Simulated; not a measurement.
# Tl2Sm2, r2SCAN: a self-consistent calculation at fixed positions

Program: an electronic-structure code (development build), plane waves with its own PAW datasets. The cell matches entry 1527289 of the Crystallography Open Database, at 0.964 times its volume per atom.

## Input

Lengths are in Å, energies in eV and positions fractional. Keys for the starting density, mixing and convergence are left out.

```yaml
crystal:
  lattice:
    - [3.78301136, 0.0, 0.0]
    - [0.0, 3.78301136, 0.0]
    - [0.0, 0.0, 7.56602271]
  atoms:
    - { symbol: Tl, position: [0.5, 0.5, 0.25] }
    - { symbol: Tl, position: [0.5, 0.5, 0.75] }
    - { symbol: Sm, position: [0.0, 0.0, 0.0], spin: 5.0 }
    - { symbol: Sm, position: [0.0, 0.0, 0.5], spin: 5.0 }
kpoints:
  mp_grid: { grid: [5, 5, 3], shift: [0.5, 0.5, 0.0] }
magnetization:
  spin_polarized: true
scf:
  occupations: { method: methfessel_paxton, width: 0.0394 }
hamiltonian:
  pseudopotentials: { kind: paw }
  xc: r2scan
basis:
  ecutwfc: 500
```

## Result

- Free energy: -39435.4557 eV per cell, -9858.8639 eV per atom (its zero depends on the PAW datasets)
- Energy extrapolated to zero smearing: -39435.4560 eV per cell
- Valence electrons: 58
- k-points at the start of the run: 38 (the crystal's symmetry wasn't imposed)
- Spin: collinear
- Total spin moment of the cell: about 11.7 μB

Electrons near each atom are the smooth valence density's integral over a sphere (radii in Å: Tl 1.40, Sm 1.40). The spheres may overlap, only waves up to 11 Å⁻¹ are summed, and the values aren't ionic charges. The spin moments are the program's own, from other spheres that don't overlap.

| Atom | Electrons | Spin moment, μB |
|---|---|---|
| Tl 1 | 11.47 | -0.01 |
| Tl 2 | 11.47 | -0.01 |
| Sm 3 | 13.78 | 5.72 |
| Sm 4 | 13.78 | 5.72 |

Long-wave Fourier components of the smooth valence density, as its integral over the cell times exp(-iG·r), in electrons:

| h k l | d, Å | Re | Im |
|---|---|---|---|
| 0 1 0 | 3.783 | 3.87 | 0.00 |
| 1 0 0 | 3.783 | 3.87 | 0.00 |
| 0 0 2 | 3.783 | 3.81 | 0.00 |
| 1 1 0 | 2.675 | 27.6 | 0.00 |
| 1 -1 0 | 2.675 | 27.6 | 0.00 |
| 0 1 2 | 2.675 | 27.5 | 0.00 |
| 0 1 -2 | 2.675 | 27.5 | 0.00 |
| 1 0 2 | 2.675 | 27.5 | 0.00 |
| 1 0 -2 | 2.675 | 27.6 | 0.00 |
| 1 1 2 | 2.184 | 3.45 | 0.00 |
| 1 1 -2 | 2.184 | 3.44 | 0.00 |
| 1 -1 2 | 2.184 | 3.45 | 0.00 |
| 1 -1 -2 | 2.184 | 3.45 | 0.00 |
| 0 2 0 | 1.891 | 16.1 | 0.00 |

This state isn't known to be the ground state. An open f shell has many self-consistent states, and a run often ends in a higher one.
